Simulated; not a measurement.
# Ni5Ta, a composed functional: a self-consistent calculation at fixed positions

Program: an electronic-structure code (development build), plane waves with its own PAW datasets. The cell is a known structure type with other elements put in, then strained and with its atoms displaced. It was generated, and needn't be a real material.

## Input

Lengths are in Å, energies in eV and positions fractional. Keys for the starting density, mixing and convergence are left out.

```yaml
crystal:
  lattice:
    - [2.338208, 4.105842, -0.003319]
    - [-2.263384, 4.062642, -0.048033]
    - [0.037352, -0.024767, 3.810203]
  atoms:
    - { symbol: Ni, position: [0.440094, 0.515806, 0.456893] }
    - { symbol: Ni, position: [0.523145, 0.017698, 0.499696] }
    - { symbol: Ni, position: [0.036079, 0.495697, 0.478598] }
    - { symbol: Ni, position: [0.359955, 0.304468, 0.025095] }
    - { symbol: Ni, position: [0.693413, 0.633646, 0.96757] }
    - { symbol: Ta, position: [0.034604, 0.965077, 0.947276] }
kpoints:
  mp_grid: { grid: [3, 3, 3], shift: [0, 0, 0] }
magnetization:
  spin_polarized: false
scf:
  occupations: { method: fermi_dirac }
hamiltonian:
  pseudopotentials: { kind: paw }
  xc:
    exchange: hjs_pbesol
    correlation: pbesol
    exx: { coeff: 0.286, omega: 0.221 }
basis:
  ecutwfc: 420
```

## Result

The hybrid ran on the mesh above. Its free energy and density were then corrected to a 5×5×5 mesh, by adding the change that a PBEsol run showed between the two meshes.

- Free energy: -38912.2785 eV per cell, -6485.3798 eV per atom (its zero depends on the PAW datasets)
- Valence electrons: 103
- k-points at the start of the run: 14
- Spin: not polarised

Electrons near each atom are the smooth valence density's integral over a sphere (radii in Å: Ni 1.38, Ta 1.40). The spheres may overlap, only waves up to 11 Å⁻¹ are summed, and the values aren't ionic charges.

| Atom | Electrons |
|---|---|
| Ni 1 | 18.85 |
| Ni 2 | 18.41 |
| Ni 3 | 18.65 |
| Ni 4 | 18.71 |
| Ni 5 | 18.13 |
| Ta 6 | 10.85 |

Long-wave Fourier components of the smooth valence density, as its integral over the cell times exp(-iG·r), in electrons:

| h k l | d, Å | Re | Im |
|---|---|---|---|
| 1 1 0 | 4.083 | -21.6 | 10.8 |
| 1 0 0 | 4.041 | -21.3 | -6.16 |
| 0 1 0 | 3.977 | -22.4 | -1.73 |
| 0 0 1 | 3.809 | -7.13 | -2.71 |
| 1 1 -1 | 2.804 | 0.75 | -9.79 |
| 1 0 1 | 2.787 | -0.67 | 10.4 |
| 0 1 -1 | 2.784 | 9.01 | -6.89 |
| 1 1 1 | 2.768 | 11.5 | -9.56 |
| 1 0 -1 | 2.757 | 9.98 | 2.77 |
| 0 1 1 | 2.719 | 0.80 | 5.01 |
| 2 1 0 | 2.362 | 18.6 | -11.3 |
| 1 2 0 | 2.324 | 16.3 | 6.29 |
| 1 -1 0 | 2.300 | 13.1 | -1.42 |
| 2 2 0 | 2.042 | 20.5 | -4.36 |

This state isn't known to be the ground state.
